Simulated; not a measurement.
# YbS2Rb, PBE0: a self-consistent calculation at fixed positions

Program: an electronic-structure code (development build), plane waves with its own PAW datasets. The cell is a known structure type with other elements put in, at an estimated volume. It was generated, and needn't be a real material.

## Input

Lengths are in Å, energies in eV and positions fractional. Keys for the starting density, mixing and convergence are left out.

```yaml
crystal:
  lattice:
    - [4.066482, 0.0, 0.0]
    - [-2.033241, 3.521678, 0.0]
    - [0.0, -2.347782, 7.677095]
  atoms:
    - { symbol: Yb, position: [0.5, 0.0, 0.5], spin: 1.0 }
    - { symbol: S, position: [0.2311, 0.4622, 0.6933], spin: 0.0 }
    - { symbol: S, position: [0.7689, 0.5378, 0.3067], spin: 0.0 }
    - { symbol: Rb, position: [0.0, 0.0, 0.0], spin: 0.0 }
kpoints:
  mp_grid: { grid: [5, 5, 3], shift: [0, 0, 0] }
magnetization:
  spin_polarized: true
scf:
  occupations: { method: fermi_dirac, width: 0.0739 }
hamiltonian:
  pseudopotentials: { kind: paw }
  xc: pbe0
basis:
  ecutwfc: 420
```

## Result

- Free energy: -18874.0980 eV per cell, -4718.5245 eV per atom (its zero depends on the PAW datasets)
- Energy extrapolated to zero smearing: -18874.0980 eV per cell
- Valence electrons: 45
- k-points at the start of the run: 24
- Spin: collinear
- Total spin moment of the cell: about 1.0 μB

Electrons near each atom are the smooth valence density's integral over a sphere (radii in Å: Yb 1.40, S 1.32, Rb 1.40). The spheres may overlap, only waves up to 11 Å⁻¹ are summed, and the values aren't ionic charges. The spin moments are the program's own, from other spheres that don't overlap.

| Atom | Electrons | Spin moment, μB |
|---|---|---|
| Yb 1 | 21.72 | 0.97 |
| S 2 | 5.39 | 0.01 |
| S 3 | 5.39 | 0.01 |
| Rb 4 | 7.48 | 0.00 |

Long-wave Fourier components of the smooth valence density, as the integral over the cell of the density times exp(-iG·r), in electrons:

| h k l | d, Å | Re | Im |
|---|---|---|---|
| 0 0 1 | 7.677 | -18.2 | 0.00 |
| 0 0 2 | 3.838 | 17.9 | 0.00 |
| 0 1 -1 | 3.481 | -11.7 | 0.00 |
| 1 0 0 | 3.481 | -11.7 | 0.00 |
| 1 -1 0 | 3.481 | -11.7 | 0.00 |
| 0 1 0 | 3.368 | 15.7 | 0.00 |
| 1 0 -1 | 3.368 | 15.7 | 0.00 |
| 1 -1 1 | 3.368 | 15.7 | 0.00 |
| 0 1 -2 | 3.004 | 25.2 | 0.00 |
| 1 0 1 | 3.004 | 25.2 | 0.00 |
| 1 -1 -1 | 3.004 | 25.2 | 0.00 |
| 0 1 1 | 2.798 | -9.10 | 0.00 |
| 1 0 -2 | 2.798 | -9.10 | 0.00 |
| 1 -1 2 | 2.798 | -9.10 | 0.00 |

This state isn't known to be the ground state.
